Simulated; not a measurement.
# Se8Ge2Sr4, r2SCAN: a self-consistent calculation at fixed positions

Program: an electronic-structure code (development build), plane waves with its own PAW datasets. The cell is a crystal's, with a point defect. It was generated, and needn't be a real material. It carries a charge of -2 e.

## Input

Lengths are in Å, energies in eV and positions fractional. Keys for the starting density, mixing and convergence are left out.

```yaml
crystal:
  lattice:
    - [-9.952902, 0.462369, -0.1808]
    - [0.302152, -5.125269, 3.59359]
    - [-0.171862, 5.312653, 3.860166]
  atoms:
    - { symbol: Se, position: [0.433236, 0.133054, 0.559468] }
    - { symbol: Se, position: [0.54646, 0.575209, 0.136133] }
    - { symbol: Se, position: [0.060371, 0.121027, 0.576503] }
    - { symbol: Ge, position: [0.929065, 0.570281, 0.138474] }
    - { symbol: Sr, position: [0.752301, 0.361736, 0.768632] }
    - { symbol: Sr, position: [0.239004, 0.721559, 0.33624] }
    - { symbol: Se, position: [0.753497, 0.838061, 0.695899] }
    - { symbol: Se, position: [0.257427, 0.674281, 0.817869] }
    - { symbol: Ge, position: [0.762247, 0.753268, 0.30627] }
    - { symbol: Se, position: [0.257849, 0.307931, 0.737407] }
    - { symbol: Se, position: [0.750257, 0.123612, 0.26201] }
    - { symbol: Se, position: [0.255992, 0.265907, 0.120706] }
    - { symbol: Sr, position: [0.998029, 0.999715, 0.98597] }
    - { symbol: Sr, position: [0.507792, 0.021587, 0.981087] }
kpoints:
  mp_grid: { grid: [2, 3, 3], shift: [0.5, 0.5, 0.5] }
magnetization:
  spin_polarized: false
scf:
  occupations: { method: fermi_dirac }
  lower_state_search: "off"
hamiltonian:
  pseudopotentials: { kind: paw }
  xc: r2scan
total_charge: -2
basis:
  ecutwfc: 500
```

## Result

- Free energy: -66647.1085 eV per cell, -4760.5077 eV per atom (its zero depends on the PAW datasets)
- Energy extrapolated to zero smearing: -66647.0534 eV per cell
- Valence electrons: 198
- k-points at the start of the run: 9
- Spin: not polarised

Electrons near each atom are the smooth valence density's integral over a sphere (radii in Å: Se 1.40, Ge 1.40, Sr 1.40). The spheres may overlap, only waves up to 11 Å⁻¹ are summed, and the values aren't ionic charges.

| Atom | Electrons |
|---|---|
| Se 1 | 15.25 |
| Se 2 | 15.15 |
| Se 3 | 15.17 |
| Ge 4 | 13.26 |
| Sr 5 | 8.08 |
| Sr 6 | 8.09 |
| Se 7 | 15.21 |
| Se 8 | 15.32 |
| Ge 9 | 13.28 |
| Se 10 | 15.51 |
| Se 11 | 15.18 |
| Se 12 | 15.25 |
| Sr 13 | 8.11 |
| Sr 14 | 8.09 |

Long-wave Fourier components of the smooth valence density, as the integral over the cell of the density times exp(-iG·r), in electrons:

| h k l | d, Å | Re | Im |
|---|---|---|---|
| 1 0 0 | 9.916 | -2.14 | -2.96 |
| 0 0 1 | 6.209 | 9.29 | -1.37 |
| 0 1 0 | 5.904 | 9.78 | -8.16 |
| 1 0 1 | 5.318 | 24.4 | -2.82 |
| 1 -1 0 | 5.271 | 31.1 | 8.95 |
| 1 0 -1 | 5.209 | -29.2 | -4.55 |
| 0 1 -1 | 5.197 | -36.0 | -2.00 |
| 2 0 0 | 4.958 | -41.7 | 7.48 |
| 1 1 0 | 4.896 | -24.0 | 13.4 |
| 1 -1 1 | 4.790 | -8.50 | 4.52 |
| 1 1 -1 | 4.436 | 8.75 | 1.07 |
| 2 -1 0 | 3.964 | 8.69 | 3.74 |
| 2 0 1 | 3.918 | 5.82 | -9.47 |
| 2 0 -1 | 3.832 | 4.47 | 10.2 |

This state isn't known to be the ground state.
